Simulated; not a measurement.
# Bi2F4Br2Sr2, a composed functional: a self-consistent calculation at fixed positions

Program: an electronic-structure code (development build), plane waves with its own PAW datasets. The cell is disordered. It was generated, and needn't be a real material.

## Input

Lengths are in Å, energies in eV and positions fractional. Keys for the starting density, mixing and convergence are left out.

```yaml
crystal:
  lattice:
    - [5.406226, -0.200368, -0.456084]
    - [0.077183, 6.442009, 0.56759]
    - [-1.146856, -0.020164, 6.403863]
  atoms:
    - { symbol: Bi, position: [0.417277, 0.263661, 0.811364] }
    - { symbol: Bi, position: [0.138347, 0.39488, 0.155351] }
    - { symbol: F, position: [0.840157, 0.576716, 0.615541] }
    - { symbol: F, position: [0.490947, 0.570537, 0.027726] }
    - { symbol: F, position: [0.85664, 0.574466, 0.329852] }
    - { symbol: F, position: [0.067083, 0.016734, 0.218744] }
    - { symbol: Br, position: [0.670949, 0.896332, 0.047559] }
    - { symbol: Br, position: [0.137991, 0.895477, 0.916613] }
    - { symbol: Sr, position: [0.348379, 0.737993, 0.536806] }
    - { symbol: Sr, position: [0.814741, 0.16614, 0.501238] }
kpoints:
  mp_grid: { grid: [4, 3, 3], shift: [0.5, 0.0, 0.0] }
magnetization:
  spin_polarized: false
scf:
  occupations: { method: fermi_dirac }
  lower_state_search: "off"
hamiltonian:
  pseudopotentials: { kind: paw }
  xc: { exchange: pbe, correlation: pbe }
basis:
  ecutwfc: 420
```

## Result

- Free energy: -40681.2192 eV per cell, -4068.1219 eV per atom (its zero depends on the PAW datasets)
- Energy extrapolated to zero smearing: -40681.1427 eV per cell
- Valence electrons: 92
- k-points at the start of the run: 18
- Spin: not polarised

Electrons near each atom are the smooth valence density's integral over a sphere (radii in Å: Bi 1.40, F 0.96, Br 1.40, Sr 1.40). The spheres may overlap, only waves up to 11 Å⁻¹ are summed, and the values aren't ionic charges.

| Atom | Electrons |
|---|---|
| Bi 1 | 12.79 |
| Bi 2 | 12.64 |
| F 3 | 6.64 |
| F 4 | 6.65 |
| F 5 | 6.64 |
| F 6 | 6.68 |
| Br 7 | 6.07 |
| Br 8 | 6.14 |
| Sr 9 | 7.93 |
| Sr 10 | 7.97 |

Long-wave Fourier components of the smooth valence density, as its integral over the cell times exp(-iG·r), in electrons:

| h k l | d, Å | Re | Im |
|---|---|---|---|
| 0 1 0 | 6.446 | -9.98 | -4.11 |
| 0 0 1 | 6.267 | 6.33 | -4.64 |
| 1 0 0 | 5.245 | 4.02 | -5.81 |
| 0 1 1 | 4.673 | 4.40 | -1.20 |
| 1 0 -1 | 4.652 | -8.21 | 5.12 |
| 0 1 -1 | 4.333 | -1.33 | -7.12 |
| 1 -1 0 | 4.092 | 7.45 | -0.88 |
| 1 1 0 | 4.045 | -2.72 | -1.35 |
| 1 -1 -1 | 3.897 | 2.29 | 5.98 |
| 1 1 -1 | 3.659 | 4.24 | 4.54 |
| 1 0 1 | 3.594 | -7.22 | -29.1 |
| 0 2 0 | 3.223 | 3.87 | -4.10 |
| 1 1 1 | 3.187 | -10.4 | 9.37 |
| 0 0 2 | 3.134 | 1.91 | -7.89 |

This state isn't known to be the ground state.
